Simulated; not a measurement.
# Zr6Tl6, a composed functional: a self-consistent calculation at fixed positions

Program: an electronic-structure code (development build), plane waves with its own PAW datasets. The cell is a known structure type with other elements put in, at an estimated volume. It was generated, and needn't be a real material.

## Input

Lengths are in Å, energies in eV and positions fractional. Keys for the starting density, mixing and convergence are left out.

```yaml
crystal:
  lattice:
    - [3.852209, 0.0, 0.0]
    - [1.926105, -5.376917, 0.0]
    - [0.0, 0.0, -14.303499]
  atoms:
    - { symbol: Zr, position: [0.07187, 0.85626, 0.8904] }
    - { symbol: Zr, position: [0.92813, 0.14374, 0.3904] }
    - { symbol: Zr, position: [0.92813, 0.14374, 0.1096] }
    - { symbol: Zr, position: [0.07187, 0.85626, 0.6096] }
    - { symbol: Zr, position: [0.3912, 0.2176, 0.75] }
    - { symbol: Zr, position: [0.6088, 0.7824, 0.25] }
    - { symbol: Tl, position: [0.67745, 0.6451, 0.75] }
    - { symbol: Tl, position: [0.32255, 0.3549, 0.25] }
    - { symbol: Tl, position: [0.64055, 0.7189, 0.45059] }
    - { symbol: Tl, position: [0.35945, 0.2811, 0.95059] }
    - { symbol: Tl, position: [0.35945, 0.2811, 0.54941] }
    - { symbol: Tl, position: [0.64055, 0.7189, 0.04941] }
kpoints:
  mp_grid: { grid: [5, 4, 2], shift: [0.0, 0.0, 0.5] }
magnetization:
  spin_polarized: false
scf:
  occupations: { method: fermi_dirac }
  lower_state_search: "off"
hamiltonian:
  pseudopotentials: { kind: paw }
  xc: { exchange: r2scan, correlation: pbe }
basis:
  ecutwfc: 500
```

## Result

- Free energy: -93905.1765 eV per cell, -7825.4314 eV per atom (its zero depends on the PAW datasets)
- Energy extrapolated to zero smearing: -93904.9401 eV per cell
- Valence electrons: 150
- k-points at the start of the run: 11
- Spin: not polarised

Electrons near each atom are the smooth valence density's integral over a sphere (radii in Å: Zr 1.40, Tl 1.40). The spheres may overlap, only waves up to 11 Å⁻¹ are summed, and the values aren't ionic charges.

| Atom | Electrons |
|---|---|
| Zr 1 | 9.86 |
| Zr 2 | 9.86 |
| Zr 3 | 9.86 |
| Zr 4 | 9.86 |
| Zr 5 | 9.88 |
| Zr 6 | 9.88 |
| Tl 7 | 11.53 |
| Tl 8 | 11.53 |
| Tl 9 | 11.46 |
| Tl 10 | 11.46 |
| Tl 11 | 11.46 |
| Tl 12 | 11.46 |

Long-wave Fourier components of the smooth valence density, as its integral over the cell times exp(-iG·r), in electrons:

| h k l | d, Å | Re | Im |
|---|---|---|---|
| 0 0 2 | 7.152 | 1.52 | 0.00 |
| 0 1 0 | 5.377 | 5.93 | 0.00 |
| 0 1 1 | 5.033 | -4.18 | 0.00 |
| 0 1 -1 | 5.033 | 4.18 | 0.00 |
| 0 1 2 | 4.298 | 6.10 | 0.00 |
| 0 1 -2 | 4.298 | 6.10 | 0.00 |
| 1 1 0 | 3.627 | -13.8 | 0.00 |
| 1 0 0 | 3.627 | -13.8 | 0.00 |
| 0 0 4 | 3.576 | 15.1 | 0.00 |
| 0 1 3 | 3.567 | 5.74 | 0.00 |
| 0 1 -3 | 3.567 | -5.74 | 0.00 |
| 1 1 1 | 3.515 | -9.44 | 0.00 |
| 1 1 -1 | 3.515 | 9.44 | 0.00 |
| 1 0 1 | 3.515 | 9.44 | 0.00 |

This state isn't known to be the ground state.
